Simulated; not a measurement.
# Sn2Cd2Se8Li4, a composed functional: a self-consistent calculation at fixed positions

Program: an electronic-structure code (development build), plane waves with its own PAW datasets. The cell is a known structure type with other elements put in, at an estimated volume, with no exact symmetry. It was generated, and needn't be a real material.

## Input

Lengths are in Å, energies in eV and positions fractional. Keys for the starting density, mixing and convergence are left out.

```yaml
crystal:
  lattice:
    - [8.12185594, -0.27368131, -0.03760158]
    - [-0.23972409, 7.43804433, 0.02578197]
    - [-0.03066749, 0.02400687, 6.85498144]
  atoms:
    - { symbol: Sn, position: [0.47885, 0.169815, 0.818573] }
    - { symbol: Sn, position: [0.022686, 0.825461, 0.328501] }
    - { symbol: Cd, position: [0.489931, 0.838696, 0.299958] }
    - { symbol: Cd, position: [0.015464, 0.176194, 0.801949] }
    - { symbol: Se, position: [0.485622, 0.1902, 0.172647] }
    - { symbol: Se, position: [0.012585, 0.836756, 0.661806] }
    - { symbol: Se, position: [0.519821, 0.853371, 0.699865] }
    - { symbol: Se, position: [0.043888, 0.184084, 0.234069] }
    - { symbol: Se, position: [0.240332, 0.326191, 0.677936] }
    - { symbol: Se, position: [0.221512, 0.655917, 0.163295] }
    - { symbol: Se, position: [0.723047, 0.363438, 0.700402] }
    - { symbol: Se, position: [0.763822, 0.691597, 0.182878] }
    - { symbol: Li, position: [0.297149, 0.360159, 0.32867] }
    - { symbol: Li, position: [0.259821, 0.694663, 0.797984] }
    - { symbol: Li, position: [0.736665, 0.357692, 0.298559] }
    - { symbol: Li, position: [0.767622, 0.678845, 0.811749] }
kpoints:
  mp_grid: { grid: [3, 3, 3], shift: [0.0, 0.5, 0.0] }
magnetization:
  spin_polarized: false
scf:
  occupations: { method: fermi_dirac }
  lower_state_search: "off"
hamiltonian:
  pseudopotentials: { kind: paw }
  xc:
    exchange: { pbe: { weight: 1.0, kappa: 1.146, mu: 0.1233 } }
    correlation: pbesol
basis:
  ecutwfc: 420
```

## Result

- Free energy: -72499.2898 eV per cell, -4531.2056 eV per atom (its zero depends on the PAW datasets)
- Energy extrapolated to zero smearing: -72499.2894 eV per cell
- Valence electrons: 208
- k-points at the start of the run: 14
- Spin: not polarised

Electrons near each atom are the smooth valence density's integral over a sphere (radii in Å: Sn 1.40, Cd 1.40, Se 1.40, Li 1.40). The spheres may overlap, only waves up to 11 Å⁻¹ are summed, and the values aren't ionic charges.

| Atom | Electrons |
|---|---|
| Sn 1 | 12.39 |
| Sn 2 | 12.50 |
| Cd 3 | 18.67 |
| Cd 4 | 18.81 |
| Se 5 | 15.14 |
| Se 6 | 15.24 |
| Se 7 | 15.04 |
| Se 8 | 14.92 |
| Se 9 | 15.29 |
| Se 10 | 15.13 |
| Se 11 | 15.02 |
| Se 12 | 15.10 |
| Li 13 | 3.01 |
| Li 14 | 2.77 |
| Li 15 | 2.61 |
| Li 16 | 2.83 |

Long-wave Fourier components of the smooth valence density, as its integral over the cell times exp(-iG·r), in electrons:

| h k l | d, Å | Re | Im |
|---|---|---|---|
| 1 0 0 | 8.109 | 1.04 | -11.1 |
| 0 1 0 | 7.426 | 22.4 | -1.12 |
| 0 0 1 | 6.855 | -1.96 | 0.40 |
| 1 -1 0 | 5.665 | 6.30 | -0.91 |
| 1 1 0 | 5.305 | -11.7 | -8.24 |
| 1 0 -1 | 5.258 | -0.30 | -6.31 |
| 1 0 1 | 5.212 | -9.15 | 6.36 |
| 0 1 1 | 5.053 | 32.3 | -11.5 |
| 0 1 -1 | 5.021 | -40.0 | -13.1 |
| 1 -1 -1 | 4.391 | -3.88 | -6.53 |
| 1 -1 1 | 4.343 | -3.41 | 4.71 |
| 1 1 -1 | 4.198 | -8.08 | -3.11 |
| 1 1 1 | 4.193 | 1.04 | 8.88 |
| 2 0 0 | 4.054 | 40.9 | -17.3 |

This state isn't known to be the ground state.
